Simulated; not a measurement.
# FeCoY4S8, a composed functional: a self-consistent calculation at fixed positions

Program: an electronic-structure code (development build), plane waves with its own PAW datasets. The cell is a crystal's, with a point defect. It was generated, and needn't be a real material.

## Input

Lengths are in Å, energies in eV and positions fractional. Keys for the starting density, mixing and convergence are left out.

```yaml
crystal:
  lattice:
    - [-0.046536, 5.422359, 5.382664]
    - [5.426785, -0.029979, 5.366107]
    - [5.453402, 5.432419, -0.056596]
  atoms:
    - { symbol: Fe, position: [0.053151, 0.021559, 0.974724] }
    - { symbol: Co, position: [0.230474, 0.295709, 0.267543] }
    - { symbol: "Y", position: [0.642338, 0.625415, 0.571612] }
    - { symbol: "Y", position: [0.119684, 0.639623, 0.608937] }
    - { symbol: "Y", position: [0.606884, 0.642259, 0.080672] }
    - { symbol: "Y", position: [0.625472, 0.115279, 0.604993] }
    - { symbol: S, position: [0.376747, 0.353663, 0.37956] }
    - { symbol: S, position: [0.359601, 0.90291, 0.853694] }
    - { symbol: S, position: [0.372234, 0.361948, 0.88413] }
    - { symbol: S, position: [0.90807, 0.353674, 0.866693] }
    - { symbol: S, position: [0.852652, 0.38062, 0.362526] }
    - { symbol: S, position: [0.872023, 0.840629, 0.889717] }
    - { symbol: S, position: [0.359585, 0.840955, 0.421688] }
    - { symbol: S, position: [0.899405, 0.864035, 0.363187] }
kpoints:
  mp_grid: { grid: [3, 3, 3], shift: [0.0, 0.0, 0.5] }
magnetization:
  spin_polarized: false
scf:
  occupations: { method: gaussian, width: 0.0626 }
  lower_state_search: "off"
hamiltonian:
  pseudopotentials: { kind: paw }
  xc:
    exchange: { pbe: { weight: 1.0, kappa: 0.513, mu: 0.2671 } }
    correlation: { pbe: { weight: 1.0, beta: 0.0481 } }
basis:
  ecutwfc: 420
```

## Result

- Free energy: -32416.6283 eV per cell, -2315.4735 eV per atom (its zero depends on the PAW datasets)
- Energy extrapolated to zero smearing: -32416.6027 eV per cell
- Valence electrons: 125
- k-points at the start of the run: 14
- Spin: not polarised

Electrons near each atom are the smooth valence density's integral over a sphere (radii in Å: Fe 1.40, Co 1.39, Y 1.40, S 1.32). The spheres may overlap, only waves up to 11 Å⁻¹ are summed, and the values aren't ionic charges.

| Atom | Electrons |
|---|---|
| Fe 1 | 15.98 |
| Co 2 | 16.56 |
| Y 3 | 9.03 |
| Y 4 | 9.08 |
| Y 5 | 8.91 |
| Y 6 | 8.96 |
| S 7 | 5.66 |
| S 8 | 5.76 |
| S 9 | 5.26 |
| S 10 | 5.47 |
| S 11 | 5.45 |
| S 12 | 5.36 |
| S 13 | 5.50 |
| S 14 | 5.44 |

Long-wave Fourier components of the smooth valence density, as its integral over the cell times exp(-iG·r), in electrons:

| h k l | d, Å | Re | Im |
|---|---|---|---|
| 0 0 1 | 6.313 | -2.04 | -1.79 |
| 1 0 0 | 6.297 | 4.77 | -9.22 |
| 0 1 0 | 6.272 | -0.99 | -3.00 |
| 1 1 1 | 6.226 | 6.56 | -4.34 |
| 0 1 1 | 5.463 | 0.16 | 6.40 |
| 1 0 1 | 5.442 | 1.09 | -2.95 |
| 1 1 0 | 5.402 | -3.82 | -3.69 |
| 1 0 -1 | 3.867 | 23.8 | -3.66 |
| 1 -1 0 | 3.863 | 25.2 | 1.05 |
| 1 1 2 | 3.848 | 26.8 | -11.2 |
| 0 1 -1 | 3.848 | 26.1 | -9.24 |
| 2 1 1 | 3.820 | 23.4 | -10.9 |
| 1 2 1 | 3.816 | 23.8 | -17.9 |
| 1 -1 -1 | 3.303 | 14.4 | 18.1 |

This state isn't known to be the ground state.
